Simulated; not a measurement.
# Cu2Si2Ce2, PBE: a self-consistent calculation at fixed positions

Program: an electronic-structure code (development build), plane waves with its own PAW datasets. The cell is strained, with displaced atoms. It was generated, and needn't be a real material.

## Input

Lengths are in Å, energies in eV and positions fractional. Keys for the starting density, mixing and convergence are left out.

```yaml
crystal:
  lattice:
    - [4.126728, -0.046614, -0.040216]
    - [-2.103733, 3.604967, -0.109435]
    - [-0.07582, -0.282009, 7.981281]
  atoms:
    - { symbol: Cu, position: [0.361038, 0.696189, 0.754823] }
    - { symbol: Cu, position: [0.701261, 0.396362, 0.270047] }
    - { symbol: Si, position: [0.267022, 0.714501, 0.259201] }
    - { symbol: Si, position: [0.662807, 0.354954, 0.759192] }
    - { symbol: Ce, position: [0.035518, 0.007862, 0.015691] }
    - { symbol: Ce, position: [0.052146, 0.055391, 0.486867] }
kpoints:
  mp_grid: { grid: [5, 5, 3], shift: [0.0, 0.5, 0.5] }
magnetization:
  spin_polarized: false
scf:
  occupations: { method: fermi_dirac }
  lower_state_search: "off"
hamiltonian:
  pseudopotentials: { kind: paw }
  xc: pbe
basis:
  ecutwfc: 420
```

## Result

- Free energy: -27675.2351 eV per cell, -4612.5392 eV per atom (its zero depends on the PAW datasets)
- Energy extrapolated to zero smearing: -27675.0273 eV per cell
- Valence electrons: 70
- k-points at the start of the run: 38
- Spin: not polarised

Electrons near each atom are the smooth valence density's integral over a sphere (radii in Å: Cu 1.40, Si 1.40, Ce 1.40). The spheres may overlap, only waves up to 11 Å⁻¹ are summed, and the values aren't ionic charges.

| Atom | Electrons |
|---|---|
| Cu 1 | 18.75 |
| Cu 2 | 19.00 |
| Si 3 | 3.92 |
| Si 4 | 3.45 |
| Ce 5 | 9.37 |
| Ce 6 | 9.39 |

Long-wave Fourier components of the smooth valence density, as its integral over the cell times exp(-iG·r), in electrons:

| h k l | d, Å | Re | Im |
|---|---|---|---|
| 0 0 1 | 7.965 | -1.76 | -1.72 |
| 0 0 2 | 3.982 | -22.6 | 5.30 |
| 1 -1 0 | 3.610 | -3.71 | -3.33 |
| 0 1 0 | 3.574 | -7.57 | 3.33 |
| 1 0 0 | 3.537 | -4.48 | -0.58 |
| 0 1 -1 | 3.352 | 22.7 | -2.40 |
| 1 -1 1 | 3.311 | -25.2 | -1.64 |
| 1 0 -1 | 3.298 | -22.6 | 5.31 |
| 1 -1 -1 | 3.266 | 25.8 | 3.79 |
| 0 1 1 | 3.177 | -19.3 | 8.33 |
| 1 0 1 | 3.171 | 23.2 | -8.10 |
| 0 1 -2 | 2.760 | 22.0 | -3.33 |
| 1 0 -2 | 2.717 | 23.1 | -2.30 |
| 1 -1 2 | 2.699 | 22.2 | -1.13 |

This state isn't known to be the ground state.
